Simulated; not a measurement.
# Tb2Si4Pd4, PBE: a self-consistent calculation at fixed positions

Program: an electronic-structure code (development build), plane waves with its own PAW datasets. The cell is strained, with displaced atoms. It was generated, and needn't be a real material.

## Input

Lengths are in Å, energies in eV and positions fractional. Keys for the starting density, mixing and convergence are left out.

```yaml
crystal:
  lattice:
    - [-2.066126, 6.322034, 5.02817]
    - [4.163697, -0.00168, 0.015275]
    - [2.062767, 2.059254, -4.969173]
  atoms:
    - { symbol: Tb, position: [0.977189, 0.999355, 0.003567], spin: 6.0 }
    - { symbol: Tb, position: [0.477264, 0.054232, 0.541345], spin: -6.0 }
    - { symbol: Si, position: [0.194479, 0.384454, 0.422008] }
    - { symbol: Si, position: [0.673313, 0.388781, 0.886202] }
    - { symbol: Si, position: [0.342756, 0.69729, 0.090155] }
    - { symbol: Si, position: [0.770749, 0.629937, 0.578977] }
    - { symbol: Pd, position: [0.375248, 0.242375, 0.861308], spin: 1.0 }
    - { symbol: Pd, position: [0.890956, 0.195734, 0.394383], spin: -1.0 }
    - { symbol: Pd, position: [0.121676, 0.743728, 0.66009], spin: 1.0 }
    - { symbol: Pd, position: [0.638775, 0.748119, 0.120296], spin: -1.0 }
kpoints:
  mp_grid: { grid: [3, 5, 4], shift: [0.0, 0.0, 0.0] }
magnetization:
  spin_polarized: true
scf:
  occupations: { method: cold, width: 0.0426 }
hamiltonian:
  pseudopotentials: { kind: paw }
  xc: pbe
basis:
  ecutwfc: 420
```

## Result

- Free energy: -50328.4973 eV per cell, -5032.8497 eV per atom (its zero depends on the PAW datasets)
- Energy extrapolated to zero smearing: -50328.4974 eV per cell
- Valence electrons: 126
- k-points at the start of the run: 31
- Spin: collinear
- Total spin moment of the cell: about -0.1 μB

Electrons near each atom are the smooth valence density's integral over a sphere (radii in Å: Tb 1.40, Si 1.40, Pd 1.40). The spheres may overlap, only waves up to 11 Å⁻¹ are summed, and the values aren't ionic charges. The spin moments are the program's own, from other spheres that don't overlap.

| Atom | Electrons | Spin moment, μB |
|---|---|---|
| Tb 1 | 16.69 | 5.85 |
| Tb 2 | 16.88 | -5.86 |
| Si 3 | 3.62 | 0.00 |
| Si 4 | 4.00 | 0.00 |
| Si 5 | 3.78 | 0.00 |
| Si 6 | 3.87 | 0.00 |
| Pd 7 | 17.73 | -0.02 |
| Pd 8 | 17.46 | 0.01 |
| Pd 9 | 17.40 | 0.00 |
| Pd 10 | 17.58 | 0.00 |

Long-wave Fourier components of the smooth valence density, as its integral over the cell times exp(-iG·r), in electrons:

| h k l | d, Å | Re | Im |
|---|---|---|---|
| 1 0 0 | 7.767 | 0.61 | 0.37 |
| 0 0 1 | 5.176 | 0.76 | 8.78 |
| 1 0 -1 | 4.991 | -29.1 | 7.80 |
| 2 0 0 | 3.883 | 22.0 | 7.09 |
| 0 1 0 | 3.853 | 26.2 | -3.05 |
| 1 0 1 | 3.844 | 22.6 | -0.20 |
| 1 -1 -1 | 3.833 | 9.72 | 10.9 |
| 1 -1 0 | 3.667 | 6.84 | -2.59 |
| 0 1 1 | 3.656 | 0.85 | 8.47 |
| 2 0 -1 | 3.625 | -2.63 | -6.09 |
| 1 1 0 | 3.270 | 0.66 | 6.33 |
| 2 -1 -1 | 3.253 | -2.42 | -4.07 |
| 2 -1 0 | 2.955 | -20.1 | 19.4 |
| 1 1 1 | 2.952 | -20.5 | -4.45 |

This state isn't known to be the ground state. An open f shell has many self-consistent states, and a run often ends in a higher one.
